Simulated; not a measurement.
# Ca2Cl2F2, PBE: a self-consistent calculation at fixed positions

Program: an electronic-structure code (development build), plane waves with its own PAW datasets. The cell is strained, with displaced atoms. It was generated, and needn't be a real material.

## Input

Lengths are in Å, energies in eV and positions fractional. Keys for the starting density, mixing and convergence are left out.

```yaml
crystal:
  lattice:
    - [3.936066, -0.002133, 0.002668]
    - [-0.002133, 3.930013, -0.000912]
    - [0.004672, -0.001597, 6.885869]
  atoms:
    - { symbol: Ca, position: [0.216576, 0.210026, 0.203188] }
    - { symbol: Ca, position: [0.838566, 0.731819, 0.79873] }
    - { symbol: Cl, position: [0.298409, 0.289246, 0.601968] }
    - { symbol: Cl, position: [0.726883, 0.755549, 0.352237] }
    - { symbol: F, position: [0.762815, 0.294422, 0.021479] }
    - { symbol: F, position: [0.226323, 0.824136, 0.003326] }
kpoints:
  mp_grid: { grid: [5, 5, 3], shift: [0.0, 0.5, 0.0] }
magnetization:
  spin_polarized: false
scf:
  occupations: { method: methfessel_paxton, width: 0.0452 }
  lower_state_search: "off"
hamiltonian:
  pseudopotentials: { kind: paw }
  xc: pbe
basis:
  ecutwfc: 420
```

## Result

- Free energy: -7421.9653 eV per cell, -1236.9942 eV per atom (its zero depends on the PAW datasets)
- Energy extrapolated to zero smearing: -7421.9653 eV per cell
- Valence electrons: 48
- k-points at the start of the run: 38
- Spin: not polarised

Electrons near each atom are the smooth valence density's integral over a sphere (radii in Å: Ca 1.40, Cl 1.28, F 0.96). The spheres may overlap, only waves up to 11 Å⁻¹ are summed, and the values aren't ionic charges.

| Atom | Electrons |
|---|---|
| Ca 1 | 8.61 |
| Ca 2 | 8.44 |
| Cl 3 | 6.26 |
| Cl 4 | 6.28 |
| F 5 | 6.73 |
| F 6 | 6.76 |

Long-wave Fourier components of the smooth valence density, as its integral over the cell times exp(-iG·r), in electrons:

| h k l | d, Å | Re | Im |
|---|---|---|---|
| 0 0 1 | 6.886 | 9.79 | -2.42 |
| 1 0 0 | 3.936 | 4.32 | -0.66 |
| 0 1 0 | 3.930 | 1.00 | -0.14 |
| 0 0 2 | 3.443 | 1.33 | -1.72 |
| 1 0 1 | 3.419 | -0.31 | 2.07 |
| 1 0 -1 | 3.415 | 8.45 | -0.99 |
| 0 1 -1 | 3.414 | 8.45 | 3.23 |
| 0 1 1 | 3.413 | -4.44 | -2.26 |
| 1 -1 0 | 2.783 | 6.16 | -7.24 |
| 1 1 0 | 2.780 | -5.34 | -2.32 |
| 1 0 2 | 2.593 | -11.1 | 0.14 |
| 0 1 -2 | 2.590 | 12.0 | -1.75 |
| 1 0 -2 | 2.590 | 7.17 | -2.24 |
| 0 1 2 | 2.589 | -11.6 | -1.69 |

This state isn't known to be the ground state.
